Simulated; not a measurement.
# Ti2O6Th, a composed functional: a self-consistent calculation at fixed positions

Program: an electronic-structure code (development build), plane waves with its own PAW datasets. The cell is strained, with displaced atoms. It was generated, and needn't be a real material.

## Input

Lengths are in Å, energies in eV and positions fractional. Keys for the starting density, mixing and convergence are left out.

```yaml
crystal:
  lattice:
    - [0.009919, 3.863448, 0.028131]
    - [4.995004, -1.918985, -0.091535]
    - [-1.442377, 1.882449, -6.160004]
  atoms:
    - { symbol: Ti, position: [0.861795, 0.243081, 0.595009] }
    - { symbol: Ti, position: [0.158542, 0.750818, 0.388739] }
    - { symbol: O, position: [0.374371, 0.207594, 0.575361] }
    - { symbol: O, position: [0.681746, 0.840508, 0.412421] }
    - { symbol: Th, position: [0.996522, 0.993685, 0.016921] }
    - { symbol: O, position: [0.008625, 0.624041, 0.662542] }
    - { symbol: O, position: [0.009101, 0.35056, 0.331154] }
    - { symbol: O, position: [0.698787, 0.218589, 0.888344] }
    - { symbol: O, position: [0.324241, 0.772463, 0.123263] }
kpoints:
  mp_grid: { grid: [5, 4, 3], shift: [0.0, 0.0, 0.5] }
magnetization:
  spin_polarized: false
scf:
  occupations: { method: fermi_dirac }
  lower_state_search: "off"
hamiltonian:
  pseudopotentials: { kind: paw }
  xc: { exchange: { pbe: 0.3, b88: 0.7 }, correlation: lyp }
basis:
  ecutwfc: 420
```

## Result

- Free energy: -21687.0368 eV per cell, -2409.6708 eV per atom (its zero depends on the PAW datasets)
- Energy extrapolated to zero smearing: -21687.0368 eV per cell
- Valence electrons: 72
- k-points at the start of the run: 31
- Spin: not polarised

Electrons near each atom are the smooth valence density's integral over a sphere (radii in Å: Ti 1.40, O 0.95, Th 1.40). The spheres may overlap, only waves up to 11 Å⁻¹ are summed, and the values aren't ionic charges.

| Atom | Electrons |
|---|---|
| Ti 1 | 12.33 |
| Ti 2 | 12.21 |
| O 3 | 5.73 |
| O 4 | 5.75 |
| Th 5 | 8.47 |
| O 6 | 5.75 |
| O 7 | 5.79 |
| O 8 | 5.72 |
| O 9 | 5.84 |

Long-wave Fourier components of the smooth valence density, as its integral over the cell times exp(-iG·r), in electrons:

| h k l | d, Å | Re | Im |
|---|---|---|---|
| 0 0 1 | 6.195 | -14.9 | -2.49 |
| 0 1 0 | 4.886 | 6.80 | -0.97 |
| 0 1 -1 | 4.309 | -8.24 | 3.17 |
| 1 0 0 | 3.541 | 15.1 | 0.23 |
| 1 -1 1 | 3.510 | 12.7 | -1.12 |
| 0 1 1 | 3.491 | 19.8 | -0.23 |
| 1 -1 0 | 3.390 | -18.2 | 2.63 |
| 1 0 1 | 3.370 | -15.2 | -0.27 |
| 0 0 2 | 3.098 | 9.02 | -0.35 |
| 0 1 -2 | 2.912 | 14.0 | -3.23 |
| 1 0 -1 | 2.844 | 2.95 | 0.54 |
| 1 -1 2 | 2.801 | 2.56 | -0.81 |
| 1 -1 -1 | 2.627 | -1.44 | -0.12 |
| 1 0 2 | 2.596 | -5.23 | 1.94 |

This state isn't known to be the ground state.
